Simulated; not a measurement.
# I4Be4Se4S, r2SCAN: a self-consistent calculation at fixed positions

Program: an electronic-structure code (development build), plane waves with its own PAW datasets. The cell is a crystal's, with a point defect. It was generated, and needn't be a real material.

## Input

Lengths are in Å, energies in eV and positions fractional. Keys for the starting density, mixing and convergence are left out.

```yaml
crystal:
  lattice:
    - [0.161722, 5.346232, 5.297585]
    - [5.346444, 0.168491, 5.290816]
    - [5.57164, 5.564658, -0.056705]
  atoms:
    - { symbol: I, position: [0.147099, 0.134732, 0.111517] }
    - { symbol: I, position: [0.600594, 0.115336, 0.164364] }
    - { symbol: I, position: [0.175727, 0.111296, 0.617326] }
    - { symbol: I, position: [0.146714, 0.630147, 0.11181] }
    - { symbol: Be, position: [0.43374, 0.392969, 0.410462] }
    - { symbol: Be, position: [0.742265, 0.400931, 0.402971] }
    - { symbol: Be, position: [0.374102, 0.416865, 0.817662] }
    - { symbol: Be, position: [0.436574, 0.792063, 0.364296] }
    - { symbol: Se, position: [0.610319, 0.642533, 0.652064] }
    - { symbol: Se, position: [0.100071, 0.661508, 0.646205] }
    - { symbol: Se, position: [0.636062, 0.656074, 0.087502] }
    - { symbol: Se, position: [0.627195, 0.096821, 0.653362] }
    - { symbol: S, position: [0.379201, 0.853385, 0.893605] }
kpoints:
  mp_grid: { grid: [3, 3, 3], shift: [0.5, 0.5, 0.0] }
magnetization:
  spin_polarized: false
scf:
  occupations: { method: fermi_dirac, width: 0.0552 }
  lower_state_search: "off"
hamiltonian:
  pseudopotentials: { kind: paw }
  xc: r2scan
basis:
  ecutwfc: 500
```

## Result

- Free energy: -53300.9230 eV per cell, -4100.0710 eV per atom (its zero depends on the PAW datasets)
- Energy extrapolated to zero smearing: -53300.8942 eV per cell
- Valence electrons: 146
- k-points at the start of the run: 14
- Spin: not polarised

Electrons near each atom are the smooth valence density's integral over a sphere (radii in Å: I 1.40, Be 1.31, Se 1.40, S 1.32). The spheres may overlap, only waves up to 11 Å⁻¹ are summed, and the values aren't ionic charges.

| Atom | Electrons |
|---|---|
| I 1 | 15.09 |
| I 2 | 15.12 |
| I 3 | 15.06 |
| I 4 | 15.11 |
| Be 5 | 1.38 |
| Be 6 | 1.42 |
| Be 7 | 1.43 |
| Be 8 | 1.48 |
| Se 9 | 14.95 |
| Se 10 | 14.89 |
| Se 11 | 15.03 |
| Se 12 | 15.00 |
| S 13 | 5.37 |

Long-wave Fourier components of the smooth valence density, as its integral over the cell times exp(-iG·r), in electrons:

| h k l | d, Å | Re | Im |
|---|---|---|---|
| 0 0 1 | 6.375 | 7.26 | 7.54 |
| 1 1 1 | 6.286 | 1.59 | -3.77 |
| 1 0 0 | 6.041 | -13.3 | -9.82 |
| 0 1 0 | 6.030 | 9.06 | 10.4 |
| 0 1 1 | 5.367 | -12.6 | 5.62 |
| 1 0 1 | 5.361 | -1.09 | -4.46 |
| 1 1 0 | 5.322 | -9.43 | -3.64 |
| 1 1 2 | 3.937 | 3.57 | -5.74 |
| 1 0 -1 | 3.801 | -1.47 | -1.48 |
| 0 1 -1 | 3.793 | 4.63 | 4.35 |
| 2 1 1 | 3.760 | -3.68 | -6.57 |
| 1 2 1 | 3.758 | 3.12 | -3.00 |
| 1 -1 0 | 3.664 | -2.85 | -3.18 |
| 0 1 2 | 3.313 | -0.16 | -0.86 |

This state isn't known to be the ground state.
